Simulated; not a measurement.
# Cu2Tb2As4, PBE: a self-consistent calculation at fixed positions

Program: an electronic-structure code (development build), plane waves with its own PAW datasets. The cell is a crystal's, with a point defect. It was generated, and needn't be a real material.

## Input

Lengths are in Å, energies in eV and positions fractional. Keys for the starting density, mixing and convergence are left out.

```yaml
crystal:
  lattice:
    - [3.90849, 0.019878, -0.038395]
    - [0.019878, 3.919723, -0.012079]
    - [-0.09745, -0.030657, 9.391912]
  atoms:
    - { symbol: Cu, position: [0.261675, 0.225705, 0.237332] }
    - { symbol: Tb, position: [0.743661, 0.764014, 0.760928] }
    - { symbol: As, position: [0.752836, 0.281568, 0.997051] }
    - { symbol: As, position: [0.230733, 0.76269, 0.004724] }
    - { symbol: As, position: [0.755444, 0.769835, 0.337985] }
    - { symbol: As, position: [0.236353, 0.247784, 0.655842] }
    - { symbol: Cu, position: [0.709999, 0.232377, 0.493607] }
    - { symbol: Tb, position: [0.262989, 0.751851, 0.506186] }
kpoints:
  mp_grid: { grid: [5, 5, 2], shift: [0.5, 0.0, 0.5] }
magnetization:
  spin_polarized: false
scf:
  occupations: { method: fermi_dirac }
  lower_state_search: "off"
hamiltonian:
  pseudopotentials: { kind: paw }
  xc: pbe
basis:
  ecutwfc: 420
```

## Result

- Free energy: -52552.7430 eV per cell, -6569.0929 eV per atom (its zero depends on the PAW datasets)
- Energy extrapolated to zero smearing: -52552.0426 eV per cell
- Valence electrons: 136
- k-points at the start of the run: 25
- Spin: not polarised

Electrons near each atom are the smooth valence density's integral over a sphere (radii in Å: Cu 1.40, Tb 1.40, As 1.40). The spheres may overlap, only waves up to 11 Å⁻¹ are summed, and the values aren't ionic charges.

| Atom | Electrons |
|---|---|
| Cu 1 | 18.16 |
| Tb 2 | 17.04 |
| As 3 | 13.95 |
| As 4 | 13.96 |
| As 5 | 14.34 |
| As 6 | 14.69 |
| Cu 7 | 19.04 |
| Tb 8 | 17.70 |

Long-wave Fourier components of the smooth valence density, as its integral over the cell times exp(-iG·r), in electrons:

| h k l | d, Å | Re | Im |
|---|---|---|---|
| 0 0 1 | 9.390 | -20.5 | -1.05 |
| 0 0 2 | 4.695 | 14.9 | -1.11 |
| 0 1 0 | 3.920 | 5.90 | -3.98 |
| 1 0 0 | 3.908 | -3.85 | -0.49 |
| 1 0 -1 | 3.634 | 15.0 | -2.93 |
| 0 1 -1 | 3.625 | 6.59 | 4.95 |
| 0 1 1 | 3.609 | -14.1 | 0.14 |
| 1 0 1 | 3.582 | -3.59 | -0.61 |
| 0 0 3 | 3.130 | 8.19 | 3.15 |
| 1 0 -2 | 3.034 | 23.3 | 5.32 |
| 0 1 -2 | 3.018 | 15.9 | -1.38 |
| 0 1 2 | 3.000 | -22.4 | 0.15 |
| 1 0 2 | 2.974 | -27.2 | 4.13 |
| 1 1 0 | 2.781 | -1.01 | 2.28 |

This state isn't known to be the ground state.
